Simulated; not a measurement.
# O2H2, r2SCAN: a self-consistent calculation at fixed positions

Program: an electronic-structure code (development build), plane waves with its own PAW datasets. The system is an isolated atom, molecule or cluster in a periodic box.

## Input

Lengths are in Å, energies in eV and positions fractional. Keys for the starting density, mixing and convergence are left out.

```yaml
crystal:
  lattice:
    - [13.641096, 0.0, 0.0]
    - [0.0, 12.05783, 0.0]
    - [0.0, 0.0, 12.124622]
  atoms:
    - { symbol: O, position: [0.47061644, 0.498938601, 0.535419754] }
    - { symbol: O, position: [0.532852665, 0.467153721, 0.464580246] }
    - { symbol: H, position: [0.4129331, 0.532846279, 0.495131068] }
    - { symbol: H, position: [0.5870669, 0.518204421, 0.475965116] }
kpoints:
  mp_grid: { grid: [1, 1, 1], shift: [0.0, 0.0, 0.0] }
magnetization:
  spin_polarized: false
scf:
  occupations: { method: fixed }
  lower_state_search: "off"
hamiltonian:
  pseudopotentials: { kind: paw }
  xc: r2scan
basis:
  ecutwfc: 500
```

## Result

- Free energy: -1164.5179 eV per cell, -291.1295 eV per atom (its zero depends on the PAW datasets)
- Valence electrons: 14
- k-points at the start of the run: 1
- Spin: not polarised

Electrons near each atom are the smooth valence density's integral over a sphere (radii in Å: O 0.95, H 0.66). The spheres may overlap, only waves up to 11 Å⁻¹ are summed, and the values aren't ionic charges.

| Atom | Electrons |
|---|---|
| O 1 | 6.17 |
| O 2 | 6.20 |
| H 3 | 0.96 |
| H 4 | 1.06 |

Long-wave Fourier components of the smooth valence density, as its integral over the cell times exp(-iG·r), in electrons:

| h k l | d, Å | Re | Im |
|---|---|---|---|
| 1 0 0 | 13.641 | -13.3 | 0.13 |
| 0 0 1 | 12.125 | -13.3 | -0.11 |
| 0 1 0 | 12.058 | -13.5 | -1.10 |
| 1 0 1 | 9.062 | 13.3 | -0.03 |
| 1 0 -1 | 9.062 | 12.1 | -0.21 |
| 1 1 0 | 9.034 | 13.1 | 0.97 |
| 1 -1 0 | 9.034 | 12.6 | -1.17 |
| 0 1 1 | 8.550 | 12.6 | 1.12 |
| 0 1 -1 | 8.550 | 13.1 | 0.96 |
| 1 1 1 | 7.244 | -12.8 | -1.04 |
| 1 1 -1 | 7.244 | -12.2 | -0.81 |
| 1 -1 1 | 7.244 | -12.8 | 1.11 |
| 1 -1 -1 | 7.244 | -11.2 | 1.12 |
| 2 0 0 | 6.821 | 11.4 | -0.23 |

This state isn't known to be the ground state.
